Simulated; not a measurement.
# MnBa2TeO6, r2SCAN: a self-consistent calculation at fixed positions

Program: an electronic-structure code (development build), plane waves with its own PAW datasets. The cell is disordered. It was generated, and needn't be a real material.

## Input

Lengths are in Å, energies in eV and positions fractional. Keys for the starting density, mixing and convergence are left out.

```yaml
crystal:
  lattice:
    - [6.502394, 0.281802, -0.443872]
    - [0.271889, 4.741037, 0.366932]
    - [-0.415005, 0.825929, 5.265734]
  atoms:
    - { symbol: Mn, position: [0.615623, 0.887903, 0.872308] }
    - { symbol: Ba, position: [0.155547, 0.166991, 0.915746] }
    - { symbol: Ba, position: [0.877908, 0.86436, 0.426693] }
    - { symbol: Te, position: [0.559807, 0.432972, 0.590757] }
    - { symbol: O, position: [0.251363, 0.696664, 0.745794] }
    - { symbol: O, position: [0.483432, 0.821135, 0.233026] }
    - { symbol: O, position: [0.2727, 0.356702, 0.361474] }
    - { symbol: O, position: [0.90573, 0.557209, 0.065672] }
    - { symbol: O, position: [0.294225, 0.798412, 0.429615] }
    - { symbol: O, position: [0.46773, 0.488499, 0.960197] }
kpoints:
  mp_grid: { grid: [3, 4, 4], shift: [0.5, 0.0, 0.5] }
magnetization:
  spin_polarized: false
scf:
  occupations: { method: cold, width: 0.1121 }
  lower_state_search: "off"
hamiltonian:
  pseudopotentials: { kind: paw }
  xc: r2scan
basis:
  ecutwfc: 500
```

## Result

- Free energy: -26225.5915 eV per cell, -2622.5591 eV per atom (its zero depends on the PAW datasets)
- Energy extrapolated to zero smearing: -26225.5904 eV per cell
- Valence electrons: 87
- k-points at the start of the run: 24
- Spin: not polarised

Electrons near each atom are the smooth valence density's integral over a sphere (radii in Å: Mn 1.40, Ba 1.40, Te 1.40, O 0.95). The spheres may overlap, only waves up to 11 Å⁻¹ are summed, and the values aren't ionic charges.

| Atom | Electrons |
|---|---|
| Mn 1 | 14.22 |
| Ba 2 | 7.41 |
| Ba 3 | 7.43 |
| Te 4 | 14.09 |
| O 5 | 5.54 |
| O 6 | 5.57 |
| O 7 | 5.45 |
| O 8 | 5.48 |
| O 9 | 5.49 |
| O 10 | 5.47 |

Long-wave Fourier components of the smooth valence density, as the integral over the cell of the density times exp(-iG·r), in electrons:

| h k l | d, Å | Re | Im |
|---|---|---|---|
| 1 0 0 | 6.406 | -22.1 | -2.14 |
| 0 0 1 | 5.138 | 0.48 | 9.11 |
| 0 1 0 | 4.601 | -6.19 | 14.6 |
| 1 0 -1 | 4.374 | 6.66 | 13.6 |
| 1 1 0 | 3.991 | 0.12 | -0.62 |
| 0 1 1 | 3.932 | 6.26 | 1.41 |
| 1 0 1 | 3.722 | -2.19 | -3.93 |
| 1 -1 0 | 3.526 | 8.77 | 8.08 |
| 1 -1 -1 | 3.373 | -2.23 | 8.10 |
| 1 1 1 | 3.330 | -20.9 | -0.57 |
| 2 0 0 | 3.203 | 4.50 | -6.58 |
| 0 1 -1 | 3.078 | 5.11 | 3.02 |
| 1 1 -1 | 3.000 | -15.4 | -12.2 |
| 2 0 -1 | 2.944 | -11.7 | -4.79 |

This state isn't known to be the ground state. Spin polarisation was switched off, and a magnetic state may lie much lower.
